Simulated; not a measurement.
# P2Sr2Ag2F6Br2, PBE: a self-consistent calculation at fixed positions

Program: an electronic-structure code (development build), plane waves with its own PAW datasets. The cell is a stack of two films. It was generated, and needn't be a real material.

## Input

Lengths are in Å, energies in eV and positions fractional. Keys for the starting density, mixing and convergence are left out.

```yaml
crystal:
  lattice:
    - [4.389318, -0.0902, -0.030794]
    - [-1.596092, -8.58942, 0.066754]
    - [-0.054458, -0.050563, 7.914459]
  atoms:
    - { symbol: P, position: [0.848207, 0.48563, 0.334152] }
    - { symbol: P, position: [0.616279, 0.953207, 0.387782] }
    - { symbol: Sr, position: [0.222819, 0.213414, 0.346499] }
    - { symbol: Sr, position: [0.01033, 0.78836, 0.110696] }
    - { symbol: Ag, position: [0.717272, 0.077272, 0.077505] }
    - { symbol: Ag, position: [0.378199, 0.53354, 0.169832] }
    - { symbol: F, position: [0.153422, 0.45358, 0.555692] }
    - { symbol: F, position: [0.54927, 0.719822, 0.870883] }
    - { symbol: F, position: [0.802599, 0.112653, 0.67889] }
    - { symbol: F, position: [0.827664, 0.724191, 0.524108] }
    - { symbol: F, position: [0.128073, 0.936697, 0.771022] }
    - { symbol: F, position: [0.660298, 0.464712, 0.760654] }
    - { symbol: Br, position: [0.064017, 0.1211, 0.837482] }
    - { symbol: Br, position: [0.835507, 0.578938, 0.914187] }
kpoints:
  mp_grid: { grid: [4, 2, 3], shift: [0.5, 0.0, 0.0] }
magnetization:
  spin_polarized: false
scf:
  occupations: { method: gaussian, width: 0.0927 }
  lower_state_search: "off"
hamiltonian:
  pseudopotentials: { kind: paw }
  xc: pbe
basis:
  ecutwfc: 420
```

## Result

- Free energy: -34184.3287 eV per cell, -2441.7378 eV per atom (its zero depends on the PAW datasets)
- Energy extrapolated to zero smearing: -34184.3054 eV per cell
- Valence electrons: 124
- k-points at the start of the run: 12
- Spin: not polarised

Electrons near each atom are the smooth valence density's integral over a sphere (radii in Å: P 1.39, Sr 1.40, Ag 1.40, F 0.96, Br 1.40). The spheres may overlap, only waves up to 11 Å⁻¹ are summed, and the values aren't ionic charges.

| Atom | Electrons |
|---|---|
| P 1 | 4.10 |
| P 2 | 4.02 |
| Sr 3 | 8.01 |
| Sr 4 | 8.19 |
| Ag 5 | 18.10 |
| Ag 6 | 18.05 |
| F 7 | 6.56 |
| F 8 | 6.68 |
| F 9 | 6.77 |
| F 10 | 6.51 |
| F 11 | 6.70 |
| F 12 | 6.73 |
| Br 13 | 7.24 |
| Br 14 | 7.02 |

Long-wave Fourier components of the smooth valence density, as its integral over the cell times exp(-iG·r), in electrons:

| h k l | d, Å | Re | Im |
|---|---|---|---|
| 0 1 0 | 8.620 | -2.90 | 3.33 |
| 0 0 1 | 7.913 | 18.6 | -6.84 |
| 0 1 1 | 5.868 | 5.03 | 13.4 |
| 0 1 -1 | 5.792 | 9.21 | -1.28 |
| 1 0 0 | 4.332 | 2.68 | 13.0 |
| 0 2 0 | 4.310 | 23.5 | -24.3 |
| 1 -1 0 | 4.150 | 14.2 | 17.1 |
| 0 0 2 | 3.957 | -6.93 | -15.0 |
| 1 0 -1 | 3.818 | 0.81 | -1.52 |
| 0 2 1 | 3.806 | 3.43 | -18.9 |
| 1 0 1 | 3.781 | -20.5 | 18.4 |
| 0 2 -1 | 3.764 | 15.2 | -12.1 |
| 1 -1 -1 | 3.702 | -16.0 | 5.26 |
| 1 -1 1 | 3.650 | 10.0 | 7.60 |

This state isn't known to be the ground state.
